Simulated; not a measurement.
# Pb4Cr2O10, a composed functional: a self-consistent calculation at fixed positions

Program: an electronic-structure code (development build), plane waves with its own PAW datasets. The cell matches entry 8103050 of the Crystallography Open Database, at 1.040 times its volume per atom.

## Input

Lengths are in Å, energies in eV and positions fractional. Keys for the starting density, mixing and convergence are left out.

```yaml
crystal:
  lattice:
    - [7.12388138, 2.88921691, 0.0]
    - [7.12388138, -2.88921691, 0.0]
    - [3.0925031, 0.0, -6.57518598]
  atoms:
    - { symbol: Pb, position: [0.02039, 0.02039, 0.73307] }
    - { symbol: Pb, position: [0.97961, 0.97961, 0.26693] }
    - { symbol: Pb, position: [0.35691, 0.35691, 0.11279] }
    - { symbol: Pb, position: [0.64309, 0.64309, 0.88721] }
    - { symbol: Cr, position: [0.32999, 0.32999, 0.6595] }
    - { symbol: Cr, position: [0.67001, 0.67001, 0.3405] }
    - { symbol: O, position: [0.4074, 0.4074, 0.4072] }
    - { symbol: O, position: [0.5926, 0.5926, 0.5928] }
    - { symbol: O, position: [0.2043, 0.2043, 0.7042] }
    - { symbol: O, position: [0.7957, 0.7957, 0.2958] }
    - { symbol: O, position: [0.5842, 0.1192, 0.7728] }
    - { symbol: O, position: [0.8808, 0.4158, 0.2272] }
    - { symbol: O, position: [0.4158, 0.8808, 0.2272] }
    - { symbol: O, position: [0.1192, 0.5842, 0.7728] }
    - { symbol: O, position: [0.2474, 0.7526, 0.0] }
    - { symbol: O, position: [0.7526, 0.2474, 0.0] }
kpoints:
  mp_grid: { grid: [4, 4, 3], shift: [0.5, 0.5, 0.5] }
magnetization:
  spin_polarized: false
scf:
  occupations: { method: fermi_dirac }
  lower_state_search: "off"
hamiltonian:
  pseudopotentials: { kind: paw }
  xc: { exchange: { b88: 0.39, pbe: 0.61 }, correlation: pbesol }
basis:
  ecutwfc: 420
```

## Result

- Free energy: -60220.9144 eV per cell, -3763.8072 eV per atom (its zero depends on the PAW datasets)
- Energy extrapolated to zero smearing: -60220.9143 eV per cell
- Valence electrons: 144
- k-points at the start of the run: 16
- Spin: not polarised

Electrons near each atom are the smooth valence density's integral over a sphere (radii in Å: Pb 1.40, Cr 1.40, O 0.95). The spheres may overlap, only waves up to 11 Å⁻¹ are summed, and the values aren't ionic charges.

| Atom | Electrons |
|---|---|
| Pb 1 | 11.83 |
| Pb 2 | 11.83 |
| Pb 3 | 11.81 |
| Pb 4 | 11.81 |
| Cr 5 | 16.36 |
| Cr 6 | 16.36 |
| O 7 | 5.64 |
| O 8 | 5.64 |
| O 9 | 5.65 |
| O 10 | 5.65 |
| O 11 | 5.63 |
| O 12 | 5.63 |
| O 13 | 5.63 |
| O 14 | 5.63 |
| O 15 | 5.62 |
| O 16 | 5.62 |

Long-wave Fourier components of the smooth valence density, as its integral over the cell times exp(-iG·r), in electrons:

| h k l | d, Å | Re | Im |
|---|---|---|---|
| 0 0 1 | 6.575 | 3.99 | 0.00 |
| 1 1 0 | 6.447 | 3.99 | 0.00 |
| 1 1 1 | 6.073 | 3.26 | 0.00 |
| 0 1 0 | 5.273 | -10.6 | 0.00 |
| 1 0 0 | 5.273 | -10.6 | 0.00 |
| 0 1 1 | 4.515 | 17.8 | 0.00 |
| 1 0 1 | 4.515 | 17.8 | 0.00 |
| 1 1 -1 | 3.855 | 16.8 | 0.00 |
| 0 1 -1 | 3.803 | -15.4 | 0.00 |
| 1 0 -1 | 3.803 | -15.4 | 0.00 |
| 1 1 2 | 3.617 | 26.5 | 0.00 |
| 1 2 1 | 3.601 | -9.70 | 0.00 |
| 2 1 1 | 3.601 | -9.70 | 0.00 |
| 2 2 1 | 3.553 | 28.3 | 0.00 |

This state isn't known to be the ground state.
